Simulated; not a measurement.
# CeTe, PBE: a self-consistent calculation at fixed positions

Program: an electronic-structure code (development build), plane waves with its own PAW datasets. The cell is a known structure type with other elements put in, then strained and with its atoms displaced. It was generated, and needn't be a real material.

## Input

Lengths are in Å, energies in eV and positions fractional. Keys for the starting density, mixing and convergence are left out.

```yaml
crystal:
  lattice:
    - [-0.025119, 3.138507, 3.2731]
    - [3.171122, 0.02483, 3.223151]
    - [3.21458, 3.132015, -0.018627]
  atoms:
    - { symbol: Ce, position: [0.948593, 0.013377, 0.000499], spin: 1.0 }
    - { symbol: Te, position: [0.552512, 0.448021, 0.48706] }
kpoints:
  mp_grid: { grid: [5, 5, 5], shift: [0.0, 0.0, 0.5] }
magnetization:
  spin_polarized: true
scf:
  occupations: { method: fermi_dirac }
  lower_state_search: "off"
hamiltonian:
  pseudopotentials: { kind: paw }
  xc: pbe
basis:
  ecutwfc: 420
```

## Result

- Free energy: -13557.9166 eV per cell, -6778.9583 eV per atom (its zero depends on the PAW datasets)
- Energy extrapolated to zero smearing: -13557.7993 eV per cell
- Valence electrons: 28
- k-points at the start of the run: 63
- Spin: collinear
- Total spin moment of the cell: about 1.2 μB

Electrons near each atom are the smooth valence density's integral over a sphere (radii in Å: Ce 1.40, Te 1.40). The spheres may overlap, only waves up to 11 Å⁻¹ are summed, and the values aren't ionic charges. The spin moments are the program's own, from other spheres that don't overlap.

| Atom | Electrons | Spin moment, μB |
|---|---|---|
| Ce 1 | 9.40 | 0.99 |
| Te 2 | 14.31 | -0.01 |

Long-wave Fourier components of the smooth valence density, as its integral over the cell times exp(-iG·r), in electrons:

| h k l | d, Å | Re | Im |
|---|---|---|---|
| 1 0 0 | 3.718 | -4.61 | 5.62 |
| 0 0 1 | 3.708 | -4.86 | -0.93 |
| 1 1 1 | 3.682 | -5.04 | 0.59 |
| 0 1 0 | 3.643 | -4.33 | -4.06 |
| 1 1 0 | 3.257 | 15.2 | 1.21 |
| 0 1 1 | 3.205 | 14.2 | 3.49 |
| 1 0 1 | 3.123 | 14.0 | -0.85 |
| 1 0 -1 | 2.309 | 9.08 | -2.03 |
| 2 1 1 | 2.265 | 8.89 | -0.44 |
| 1 2 1 | 2.260 | 8.88 | 3.13 |
| 1 1 2 | 2.243 | 9.13 | 1.64 |
| 0 1 -1 | 2.243 | 9.11 | 1.49 |
| 1 -1 0 | 2.230 | 7.60 | -3.26 |
| 2 1 0 | 1.969 | -4.21 | 2.76 |

This state isn't known to be the ground state. An open f shell has many self-consistent states, and a run often ends in a higher one.
